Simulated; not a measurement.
# TiAu2F6, PBE: a self-consistent calculation at fixed positions

Program: an electronic-structure code (development build), plane waves with its own PAW datasets. The cell is a known structure type with other elements put in, at an estimated volume. It was generated, and needn't be a real material.

## Input

Lengths are in Å, energies in eV and positions fractional. Keys for the starting density, mixing and convergence are left out.

```yaml
crystal:
  lattice:
    - [5.419357, 0.0, 0.0]
    - [-2.709678, 4.693304, 0.0]
    - [0.0, 0.0, 4.364793]
  atoms:
    - { symbol: Ti, position: [0.0, 0.0, 0.0] }
    - { symbol: Au, position: [0.6667, 0.3333, 0.3072] }
    - { symbol: Au, position: [0.3333, 0.6667, 0.6928] }
    - { symbol: F, position: [0.144, 0.856, 0.2083] }
    - { symbol: F, position: [0.144, 0.288, 0.2083] }
    - { symbol: F, position: [0.712, 0.856, 0.2083] }
    - { symbol: F, position: [0.856, 0.144, 0.7917] }
    - { symbol: F, position: [0.288, 0.144, 0.7917] }
    - { symbol: F, position: [0.856, 0.712, 0.7917] }
kpoints:
  mp_grid: { grid: [4, 4, 4], shift: [0.0, 0.0, 0.5] }
magnetization:
  spin_polarized: false
scf:
  occupations: { method: fermi_dirac }
  lower_state_search: "off"
hamiltonian:
  pseudopotentials: { kind: paw }
  xc: pbe
basis:
  ecutwfc: 420
```

## Result

- Free energy: -33641.5265 eV per cell, -3737.9474 eV per atom (its zero depends on the PAW datasets)
- Energy extrapolated to zero smearing: -33641.5247 eV per cell
- Valence electrons: 92
- k-points at the start of the run: 20
- Spin: not polarised

Electrons near each atom are the smooth valence density's integral over a sphere (radii in Å: Ti 1.40, Au 1.40, F 0.96). The spheres may overlap, only waves up to 11 Å⁻¹ are summed, and the values aren't ionic charges.

| Atom | Electrons |
|---|---|
| Ti 1 | 17.82 |
| Au 2 | 17.42 |
| Au 3 | 17.42 |
| F 4 | 6.88 |
| F 5 | 6.88 |
| F 6 | 6.88 |
| F 7 | 6.88 |
| F 8 | 6.88 |
| F 9 | 6.88 |

Long-wave Fourier components of the smooth valence density, as its integral over the cell times exp(-iG·r), in electrons:

| h k l | d, Å | Re | Im |
|---|---|---|---|
| 0 1 0 | 4.693 | 6.74 | 0.00 |
| 1 0 0 | 4.693 | 6.74 | 0.00 |
| 1 -1 0 | 4.693 | 6.73 | 0.00 |
| 0 0 1 | 4.365 | 8.29 | 0.00 |
| 0 1 1 | 3.196 | 1.35 | 0.00 |
| 0 1 -1 | 3.196 | 28.3 | 0.00 |
| 1 0 1 | 3.196 | 28.3 | 0.00 |
| 1 0 -1 | 3.196 | 1.35 | 0.00 |
| 1 -1 1 | 3.196 | 1.36 | 0.00 |
| 1 -1 -1 | 3.196 | 28.3 | 0.00 |
| 1 1 0 | 2.710 | 19.7 | 0.00 |
| 1 -2 0 | 2.710 | 19.7 | 0.00 |
| 2 -1 0 | 2.710 | 19.7 | 0.00 |
| 0 2 0 | 2.347 | -16.0 | 0.00 |

This state isn't known to be the ground state.
